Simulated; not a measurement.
# Br2N2Hf3B2Co3, RPBE: a self-consistent calculation at fixed positions

Program: an electronic-structure code (development build), plane waves with its own PAW datasets. The cell is a stack of two films. It was generated, and needn't be a real material.

## Input

Lengths are in Å, energies in eV and positions fractional. Keys for the starting density, mixing and convergence are left out.

```yaml
crystal:
  lattice:
    - [4.649557, -0.03627, 0.071131]
    - [-0.026715, 3.43001, -0.009835]
    - [0.205029, -0.038488, 13.242508]
  atoms:
    - { symbol: Br, position: [0.879162, 0.348688, 0.555542] }
    - { symbol: Br, position: [0.373233, 0.878847, 0.108147] }
    - { symbol: "N", position: [0.857456, 0.371397, 0.312694] }
    - { symbol: "N", position: [0.357562, 0.886563, 0.360168] }
    - { symbol: Hf, position: [0.884463, 0.872796, 0.394381] }
    - { symbol: Hf, position: [0.368134, 0.340367, 0.269909] }
    - { symbol: B, position: [0.157189, 0.844392, 0.715485] }
    - { symbol: B, position: [0.682596, 0.863907, 0.822795] }
    - { symbol: Co, position: [0.404454, 0.301544, 0.775729] }
    - { symbol: Co, position: [0.897749, 0.320757, 0.766643] }
    - { symbol: Co, position: [0.658089, 0.327453, 0.938564] }
    - { symbol: Hf, position: [0.150709, 0.843759, 0.941976] }
kpoints:
  mp_grid: { grid: [4, 5, 2], shift: [0.5, 0.0, 0.0] }
magnetization:
  spin_polarized: false
scf:
  occupations: { method: fermi_dirac }
  lower_state_search: "off"
hamiltonian:
  pseudopotentials: { kind: paw }
  xc: rpbe
basis:
  ecutwfc: 420
```

## Result

- Free energy: -69262.4048 eV per cell, -5771.8671 eV per atom (its zero depends on the PAW datasets)
- Energy extrapolated to zero smearing: -69262.2652 eV per cell
- Valence electrons: 159
- k-points at the start of the run: 20
- Spin: not polarised

Electrons near each atom are the smooth valence density's integral over a sphere (radii in Å: Br 1.40, N 1.02, Hf 1.40, B 1.15, Co 1.39). The spheres may overlap, only waves up to 11 Å⁻¹ are summed, and the values aren't ionic charges.

| Atom | Electrons |
|---|---|
| Br 1 | 6.16 |
| Br 2 | 6.33 |
| N 3 | 5.02 |
| N 4 | 4.99 |
| Hf 5 | 24.23 |
| Hf 6 | 24.19 |
| B 7 | 2.49 |
| B 8 | 2.78 |
| Co 9 | 16.94 |
| Co 10 | 17.10 |
| Co 11 | 16.62 |
| Hf 12 | 23.85 |

Long-wave Fourier components of the smooth valence density, as its integral over the cell times exp(-iG·r), in electrons:

| h k l | d, Å | Re | Im |
|---|---|---|---|
| 0 0 1 | 13.238 | 15.0 | 2.96 |
| 0 0 2 | 6.619 | -21.0 | 63.2 |
| 1 0 0 | 4.647 | 6.09 | -5.97 |
| 1 0 1 | 4.428 | -21.2 | -9.01 |
| 0 0 3 | 4.413 | 23.0 | 3.18 |
| 1 0 -1 | 4.344 | -4.22 | -25.8 |
| 1 0 2 | 3.860 | 11.7 | 24.7 |
| 1 0 -2 | 3.750 | 27.2 | 1.94 |
| 0 1 0 | 3.430 | -0.17 | -21.8 |
| 0 1 -1 | 3.324 | -18.6 | 2.60 |
| 0 1 1 | 3.316 | 12.3 | -10.9 |
| 0 0 4 | 3.309 | 19.5 | 7.71 |
| 1 0 3 | 3.250 | 26.2 | -19.3 |
| 1 0 -3 | 3.152 | -14.3 | 12.6 |

This state isn't known to be the ground state.
